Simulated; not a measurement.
# Ir2EuCl6, r2SCAN +U: a self-consistent calculation at fixed positions

Program: an electronic-structure code (development build), plane waves with its own PAW datasets. The cell is disordered. It was generated, and needn't be a real material.

## Input

Lengths are in Å, energies in eV and positions fractional. Keys for the starting density, mixing and convergence are left out.

```yaml
crystal:
  lattice:
    - [5.836641, -0.097382, 0.536818]
    - [0.518362, 6.822822, 0.448551]
    - [0.71009, -0.666985, 7.676581]
  symmetry: { detect: false, time_reversal: true }
  atoms:
    - { symbol: Ir, position: [0.882688, 0.592332, 0.154275] }
    - { symbol: Ir, position: [0.117039, 0.250384, 0.819301] }
    - { symbol: Eu, position: [0.663706, 0.890665, 0.778953] }
    - { symbol: Cl, position: [0.505324, 0.430812, 0.969076] }
    - { symbol: Cl, position: [0.859236, 0.438302, 0.537929] }
    - { symbol: Cl, position: [0.102078, 0.164689, 0.248395] }
    - { symbol: Cl, position: [0.446158, 0.304231, 0.437378] }
    - { symbol: Cl, position: [0.346157, 0.776465, 0.205014] }
    - { symbol: Cl, position: [0.233288, 0.684671, 0.572913] }
kpoints:
  mp_grid: { grid: [3, 3, 3], shift: [0.0, 0.5, 0.0] }
magnetization:
  spin_polarized: false
scf:
  occupations: { method: cold, width: 0.2432 }
hamiltonian:
  pseudopotentials: { kind: paw }
  xc: r2scan
  hubbard:
    projectors: all-electron-ortho-atomic
    sites:
      - { species: Eu, l: f, u_eff: 2.09 }
      - { species: Ir, l: d, u_eff: 2.53 }
basis:
  ecutwfc: 500
```

## Result

- Free energy: -39159.5848 eV per cell, -4351.0650 eV per atom (its zero depends on the PAW datasets)
- Energy extrapolated to zero smearing: -39159.5609 eV per cell
- Valence electrons: 93
- k-points at the start of the run: 14
- Spin: not polarised

Electrons near each atom are the smooth valence density's integral over a sphere (radii in Å: Ir 1.40, Eu 1.40, Cl 1.28). The spheres may overlap, only waves up to 11 Å⁻¹ are summed, and the values aren't ionic charges.

| Atom | Electrons |
|---|---|
| Ir 1 | 15.21 |
| Ir 2 | 15.25 |
| Eu 3 | 14.40 |
| Cl 4 | 6.05 |
| Cl 5 | 5.99 |
| Cl 6 | 5.97 |
| Cl 7 | 5.96 |
| Cl 8 | 6.02 |
| Cl 9 | 6.07 |

Eigenvalues of the Hubbard occupation matrices (for one spin):

- Ir 1 5d: 0.12 0.94 0.95 0.99 0.99
- Ir 2 5d: 0.13 0.93 0.95 0.98 0.99
- Eu 3 4f: 0.00 0.00 0.00 0.33 1.00 1.00 1.00

Long-wave Fourier components of the smooth valence density, as its integral over the cell times exp(-iG·r), in electrons:

| h k l | d, Å | Re | Im |
|---|---|---|---|
| 0 0 1 | 7.604 | 8.28 | 6.51 |
| 0 1 0 | 6.840 | -13.2 | -1.96 |
| 1 0 0 | 5.749 | 8.60 | 0.15 |
| 0 1 -1 | 5.153 | -8.47 | -11.8 |
| 1 0 1 | 5.058 | 1.67 | -0.33 |
| 0 1 1 | 5.020 | 6.89 | 14.4 |
| 1 1 0 | 4.557 | -22.3 | -11.7 |
| 1 -1 0 | 4.260 | 5.47 | 5.91 |
| 1 0 -1 | 4.225 | 4.86 | 8.96 |
| 1 1 1 | 4.152 | -13.4 | -14.3 |
| 1 -1 1 | 3.986 | -16.1 | 10.1 |
| 0 0 2 | 3.802 | -16.8 | -1.19 |
| 1 1 -1 | 3.704 | -6.00 | 3.01 |
| 1 -1 -1 | 3.495 | 33.8 | -5.79 |

This state isn't known to be the ground state.
